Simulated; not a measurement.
# F6CdRh, CAM-B3LYP: a self-consistent calculation at fixed positions

Program: an electronic-structure code (development build), plane waves with its own PAW datasets. The cell is a known structure type with other elements put in, then strained and with its atoms displaced. It was generated, and needn't be a real material.

## Input

Lengths are in Å, energies in eV and positions fractional. Keys for the starting density, mixing and convergence are left out.

```yaml
crystal:
  lattice:
    - [5.042442, -0.060212, -0.080636]
    - [-2.573366, 4.372686, -0.00626]
    - [-2.614742, 1.426848, 4.713673]
  atoms:
    - { symbol: F, position: [0.239081, 0.082454, 0.738838] }
    - { symbol: F, position: [0.902973, 0.399206, 0.763683] }
    - { symbol: F, position: [0.560735, 0.735867, 0.744264] }
    - { symbol: F, position: [0.750078, 0.915837, 0.248657] }
    - { symbol: F, position: [0.088313, 0.578571, 0.279257] }
    - { symbol: F, position: [0.43006, 0.275844, 0.248399] }
    - { symbol: Cd, position: [0.508781, 0.517204, 0.500762] }
    - { symbol: Rh, position: [0.02723, 0.01303, 0.016299] }
kpoints:
  mp_grid: { grid: [3, 3, 2], shift: [0, 0, 0] }
magnetization:
  spin_polarized: false
scf:
  occupations: { method: gaussian, width: 0.049 }
hamiltonian:
  pseudopotentials: { kind: paw }
  xc: cam_b3lyp
basis:
  ecutwfc: 420
```

## Result

The hybrid ran on the mesh above. Its free energy and density were then corrected to a 5×4×4 mesh, by adding the change that a BLYP run showed between the two meshes.

- Free energy: -19550.2015 eV per cell, -2443.7752 eV per atom (its zero depends on the PAW datasets)
- Valence electrons: 79
- k-points at the start of the run: 10
- Spin: not polarised

Electrons near each atom are the smooth valence density's integral over a sphere (radii in Å: F 0.96, Cd 1.40, Rh 1.40). The spheres may overlap, only waves up to 11 Å⁻¹ are summed, and the values aren't ionic charges.

| Atom | Electrons |
|---|---|
| F 1 | 6.68 |
| F 2 | 6.72 |
| F 3 | 6.70 |
| F 4 | 6.72 |
| F 5 | 6.71 |
| F 6 | 6.72 |
| Cd 7 | 19.32 |
| Rh 8 | 15.88 |

Long-wave Fourier components of the smooth valence density, as its integral over the cell times exp(-iG·r), in electrons:

| h k l | d, Å | Re | Im |
|---|---|---|---|
| 0 0 1 | 4.686 | -4.33 | -1.17 |
| 1 -1 -1 | 4.225 | -2.88 | -0.15 |
| 0 1 0 | 4.174 | -4.28 | 0.07 |
| 1 0 0 | 4.079 | -3.81 | -1.29 |
| 1 0 -1 | 3.741 | 25.8 | -0.47 |
| 1 -1 0 | 3.704 | 27.3 | 0.86 |
| 0 1 1 | 3.657 | 27.1 | -3.89 |
| 1 -1 -2 | 2.771 | 21.9 | 4.38 |
| 0 1 -1 | 2.762 | 22.0 | -2.58 |
| 1 0 1 | 2.674 | 21.6 | -2.12 |
| 1 -2 -1 | 2.537 | 4.14 | 2.27 |
| 2 -1 -1 | 2.520 | 4.70 | -2.53 |
| 1 1 0 | 2.483 | 8.79 | -4.63 |
| 1 0 -2 | 2.398 | -2.10 | -1.79 |

This state isn't known to be the ground state.
